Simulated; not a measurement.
# Na2H6InO6, a composed functional: a self-consistent calculation at fixed positions

Program: an electronic-structure code (development build), plane waves with its own PAW datasets. The cell is a known structure type with other elements put in, then strained and with its atoms displaced. It was generated, and needn't be a real material.

## Input

Lengths are in Å, energies in eV and positions fractional. Keys for the starting density, mixing and convergence are left out.

```yaml
crystal:
  lattice:
    - [2.888157, 1.804572, 4.653143]
    - [-3.014426, 1.677942, 4.778557]
    - [-0.1728, -3.53599, 4.735274]
  atoms:
    - { symbol: Na, position: [0.330559, 0.33564, 0.334083] }
    - { symbol: Na, position: [0.66162, 0.668328, 0.670848] }
    - { symbol: H, position: [0.405078, 0.177771, 0.852063] }
    - { symbol: H, position: [0.861589, 0.416774, 0.163685] }
    - { symbol: H, position: [0.171879, 0.848119, 0.412669] }
    - { symbol: H, position: [0.591309, 0.818118, 0.144923] }
    - { symbol: H, position: [0.147177, 0.584063, 0.834146] }
    - { symbol: H, position: [0.825303, 0.14316, 0.591208] }
    - { symbol: In, position: [0.003141, 0.004808, 0.997087] }
    - { symbol: O, position: [0.364323, 0.088545, 0.788932] }
    - { symbol: O, position: [0.784238, 0.378015, 0.082753] }
    - { symbol: O, position: [0.089115, 0.787366, 0.365109] }
    - { symbol: O, position: [0.633308, 0.910323, 0.209467] }
    - { symbol: O, position: [0.206734, 0.630382, 0.91878] }
    - { symbol: O, position: [0.923213, 0.216103, 0.629838] }
kpoints:
  mp_grid: { grid: [4, 4, 4], shift: [0.0, 0.0, 0.0] }
magnetization:
  spin_polarized: false
scf:
  occupations: { method: cold, width: 0.067 }
  lower_state_search: "off"
hamiltonian:
  pseudopotentials: { kind: paw }
  xc:
    exchange: { pbe: { weight: 1.0, kappa: 0.999, mu: 0.1695 } }
    correlation: { pbe: { weight: 1.0, beta: 0.0554 } }
basis:
  ecutwfc: 420
```

## Result

- Free energy: -12009.8136 eV per cell, -800.6542 eV per atom (its zero depends on the PAW datasets)
- Energy extrapolated to zero smearing: -12009.8154 eV per cell
- Valence electrons: 73
- k-points at the start of the run: 36
- Spin: not polarised

Electrons near each atom are the smooth valence density's integral over a sphere (radii in Å: Na 1.40, H 0.66, In 1.40, O 0.95). The spheres may overlap, only waves up to 11 Å⁻¹ are summed, and the values aren't ionic charges.

| Atom | Electrons |
|---|---|
| Na 1 | 8.38 |
| Na 2 | 8.37 |
| H 3 | 1.16 |
| H 4 | 1.14 |
| H 5 | 1.23 |
| H 6 | 1.08 |
| H 7 | 1.23 |
| H 8 | 0.97 |
| In 9 | 11.98 |
| O 10 | 5.87 |
| O 11 | 5.84 |
| O 12 | 5.89 |
| O 13 | 5.81 |
| O 14 | 5.87 |
| O 15 | 5.80 |

Long-wave Fourier components of the smooth valence density, as its integral over the cell times exp(-iG·r), in electrons:

| h k l | d, Å | Re | Im |
|---|---|---|---|
| 0 0 1 | 4.952 | 7.81 | 0.17 |
| 1 0 0 | 4.851 | 7.45 | -0.78 |
| 0 1 0 | 4.812 | 6.50 | 0.05 |
| 1 1 1 | 4.719 | 23.2 | -0.46 |
| 0 1 1 | 4.296 | 5.43 | 0.54 |
| 1 1 0 | 4.217 | 4.54 | -0.98 |
| 1 0 1 | 4.051 | 4.92 | 0.36 |
| 1 0 -1 | 3.077 | 7.22 | 0.29 |
| 0 1 -1 | 2.965 | 6.41 | -0.11 |
| 1 -1 0 | 2.947 | 7.66 | 0.21 |
| 1 1 2 | 2.947 | -2.18 | 0.40 |
| 1 2 1 | 2.946 | -1.90 | -0.74 |
| 2 1 1 | 2.879 | -1.78 | -0.17 |
| 0 1 2 | 2.610 | -0.65 | -0.40 |

This state isn't known to be the ground state.
